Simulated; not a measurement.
# Re6Ge2Gd2, r2SCAN: a self-consistent calculation at fixed positions

Program: an electronic-structure code (development build), plane waves with its own PAW datasets. The cell is a known structure type with other elements put in, at an estimated volume. It was generated, and needn't be a real material.

## Input

Lengths are in Å, energies in eV and positions fractional. Keys for the starting density, mixing and convergence are left out.

```yaml
crystal:
  lattice:
    - [5.959666, 0.0, 0.0]
    - [0.0, 5.959666, 0.0]
    - [0.0, 0.0, 5.240754]
  atoms:
    - { symbol: Re, position: [0.0, 0.5, 0.5] }
    - { symbol: Re, position: [0.0, 0.0, 0.5] }
    - { symbol: Re, position: [0.5, 0.0, 0.5] }
    - { symbol: Re, position: [0.5, 0.5, 0.5] }
    - { symbol: Re, position: [0.25, 0.25, 0.82043] }
    - { symbol: Re, position: [0.75, 0.75, 0.17957] }
    - { symbol: Ge, position: [0.25, 0.25, 0.2665] }
    - { symbol: Ge, position: [0.75, 0.75, 0.7335] }
    - { symbol: Gd, position: [0.25, 0.75, 0.0] }
    - { symbol: Gd, position: [0.75, 0.25, 0.0] }
kpoints:
  mp_grid: { grid: [3, 3, 4], shift: [0.0, 0.0, 0.0] }
magnetization:
  spin_polarized: false
scf:
  occupations: { method: cold, width: 0.0613 }
hamiltonian:
  pseudopotentials: { kind: paw }
  xc: r2scan
basis:
  ecutwfc: 500
```

## Result

- Free energy: -92562.8524 eV per cell, -9256.2852 eV per atom (its zero depends on the PAW datasets)
- Energy extrapolated to zero smearing: -92562.8511 eV per cell
- Valence electrons: 154
- k-points at the start of the run: 19 (the crystal's symmetry wasn't imposed)
- Spin: not polarised

Electrons near each atom are the smooth valence density's integral over a sphere (radii in Å: Re 1.40, Ge 1.40, Gd 1.40). The spheres may overlap, only waves up to 11 Å⁻¹ are summed, and the values aren't ionic charges.

| Atom | Electrons |
|---|---|
| Re 1 | 13.71 |
| Re 2 | 13.71 |
| Re 3 | 13.71 |
| Re 4 | 13.71 |
| Re 5 | 13.84 |
| Re 6 | 13.84 |
| Ge 7 | 13.97 |
| Ge 8 | 13.97 |
| Gd 9 | 15.86 |
| Gd 10 | 15.86 |

Long-wave Fourier components of the smooth valence density, as its integral over the cell times exp(-iG·r), in electrons:

| h k l | d, Å | Re | Im |
|---|---|---|---|
| 0 0 1 | 5.241 | -11.5 | 0.00 |
| 1 1 0 | 4.214 | -18.0 | 0.00 |
| 1 -1 0 | 4.214 | 18.0 | 0.00 |
| 0 1 1 | 3.936 | -3.20 | 0.00 |
| 0 1 -1 | 3.936 | 3.19 | 0.00 |
| 1 0 1 | 3.936 | -3.18 | 0.00 |
| 1 0 -1 | 3.936 | 3.18 | 0.00 |
| 1 1 1 | 3.284 | 16.9 | 0.00 |
| 1 1 -1 | 3.284 | 16.9 | 0.00 |
| 1 -1 1 | 3.284 | -16.9 | 0.00 |
| 1 -1 -1 | 3.284 | -16.9 | 0.00 |
| 0 2 0 | 2.980 | -23.9 | 0.00 |
| 2 0 0 | 2.980 | -23.9 | 0.00 |
| 0 0 2 | 2.620 | 19.6 | 0.00 |

This state isn't known to be the ground state.
